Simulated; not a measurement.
# MnPt3, r2SCAN: a self-consistent calculation at fixed positions

Program: an electronic-structure code (development build), plane waves with its own PAW datasets. The cell is strained, with displaced atoms. It was generated, and needn't be a real material.

## Input

Lengths are in Å, energies in eV and positions fractional. Keys for the starting density, mixing and convergence are left out.

```yaml
crystal:
  lattice:
    - [3.85403, -0.012684, 0.007421]
    - [-0.012684, 4.005427, 0.004888]
    - [0.007421, 0.004888, 3.829002]
  atoms:
    - { symbol: Mn, position: [0.063704, 0.027095, 0.968066] }
    - { symbol: Pt, position: [0.009942, 0.550048, 0.611509] }
    - { symbol: Pt, position: [0.455765, 0.001232, 0.49034] }
    - { symbol: Pt, position: [0.601511, 0.505967, 0.098772] }
kpoints:
  mp_grid: { grid: [5, 5, 5], shift: [0.5, 0.5, 0.5] }
magnetization:
  spin_polarized: false
scf:
  occupations: { method: fermi_dirac }
  lower_state_search: "off"
hamiltonian:
  pseudopotentials: { kind: paw }
  xc: r2scan
basis:
  ecutwfc: 500
```

## Result

- Free energy: -41512.2457 eV per cell, -10378.0614 eV per atom (its zero depends on the PAW datasets)
- Energy extrapolated to zero smearing: -41512.1257 eV per cell
- Valence electrons: 69
- k-points at the start of the run: 63
- Spin: not polarised

Electrons near each atom are the smooth valence density's integral over a sphere (radii in Å: Mn 1.40, Pt 1.40). The spheres may overlap, only waves up to 11 Å⁻¹ are summed, and the values aren't ionic charges.

| Atom | Electrons |
|---|---|
| Mn 1 | 14.86 |
| Pt 2 | 17.37 |
| Pt 3 | 17.28 |
| Pt 4 | 17.29 |

Long-wave Fourier components of the smooth valence density, as its integral over the cell times exp(-iG·r), in electrons:

| h k l | d, Å | Re | Im |
|---|---|---|---|
| 0 1 0 | 4.005 | -0.89 | 2.50 |
| 1 0 0 | 3.854 | 0.83 | -1.24 |
| 0 0 1 | 3.829 | -0.80 | 2.40 |
| 1 -1 0 | 2.786 | -1.49 | -13.4 |
| 0 1 1 | 2.771 | -2.85 | -2.62 |
| 1 1 0 | 2.768 | -2.87 | -10.6 |
| 0 1 -1 | 2.764 | 0.08 | -4.65 |
| 1 0 1 | 2.722 | 8.70 | 17.6 |
| 1 0 -1 | 2.711 | -0.11 | -9.06 |
| 1 -1 1 | 2.254 | 25.2 | -8.19 |
| 1 -1 -1 | 2.252 | 27.3 | 4.65 |
| 1 1 1 | 2.248 | 20.7 | -14.7 |
| 1 1 -1 | 2.239 | 28.3 | -2.17 |
| 0 2 0 | 2.003 | 25.0 | -6.84 |

This state isn't known to be the ground state.
